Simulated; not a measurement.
# SeCl2O2, PBE: a self-consistent calculation at fixed positions

Program: an electronic-structure code (development build), plane waves with its own PAW datasets. The cell is a known structure type with other elements put in, at an estimated volume. It was generated, and needn't be a real material.

## Input

Lengths are in Å, energies in eV and positions fractional. Keys for the starting density, mixing and convergence are left out.

```yaml
crystal:
  lattice:
    - [0.0, 3.746859, 0.0]
    - [3.746859, 0.0, 0.0]
    - [1.87343, 1.87343, -5.880287]
  atoms:
    - { symbol: Se, position: [0.0, 0.0, 0.0], spin: 0.2 }
    - { symbol: Cl, position: [0.353, 0.353, 0.294], spin: 0.2 }
    - { symbol: Cl, position: [0.647, 0.647, 0.706], spin: 0.2 }
    - { symbol: O, position: [0.5, 0.0, 0.0], spin: 0.2 }
    - { symbol: O, position: [0.0, 0.5, 0.0], spin: 0.2 }
kpoints:
  mp_grid: { grid: [5, 5, 3], shift: [0.0, 0.0, 0.5] }
magnetization:
  spin_polarized: true
scf:
  occupations: { method: fermi_dirac, width: 0.0703 }
hamiltonian:
  pseudopotentials: { kind: paw }
  xc: pbe
basis:
  ecutwfc: 420
total_charge: -1.0
```

## Result

- Free energy: -8749.0407 eV per cell, -1749.8081 eV per atom (its zero depends on the PAW datasets)
- Energy extrapolated to zero smearing: -8748.9876 eV per cell
- Valence electrons: 43
- k-points at the start of the run: 24
- Spin: collinear
- Total spin moment of the cell: about 0.8 μB

Electrons near each atom are the smooth valence density's integral over a sphere (radii in Å: Se 1.40, Cl 1.28, O 0.95). The spheres may overlap, only waves up to 11 Å⁻¹ are summed, and the values aren't ionic charges. The spin moments are the program's own, from other spheres that don't overlap.

| Atom | Electrons | Spin moment, μB |
|---|---|---|
| Se 1 | 15.98 | 0.00 |
| Cl 2 | 6.17 | 0.24 |
| Cl 3 | 6.17 | 0.24 |
| O 4 | 5.70 | 0.12 |
| O 5 | 5.70 | 0.12 |

Long-wave Fourier components of the smooth valence density, as its integral over the cell times exp(-iG·r), in electrons:

| h k l | d, Å | Re | Im |
|---|---|---|---|
| 0 0 1 | 5.880 | 21.8 | 0.00 |
| 0 1 0 | 3.570 | 6.53 | 0.00 |
| 0 1 1 | 3.570 | 6.53 | 0.00 |
| 1 0 0 | 3.570 | 6.53 | 0.00 |
| 1 0 1 | 3.570 | 6.53 | 0.00 |
| 0 0 2 | 2.940 | 13.3 | 0.00 |
| 0 1 2 | 2.709 | 15.5 | 0.00 |
| 1 0 2 | 2.709 | 15.5 | 0.00 |
| 0 1 -1 | 2.709 | 15.5 | 0.00 |
| 1 0 -1 | 2.709 | 15.5 | 0.00 |
| 1 -1 0 | 2.649 | 7.52 | 0.00 |
| 1 1 1 | 2.649 | 7.52 | 0.00 |
| 1 -1 1 | 2.416 | 0.51 | 0.00 |
| 1 -1 -1 | 2.416 | 0.51 | 0.00 |

This state isn't known to be the ground state.
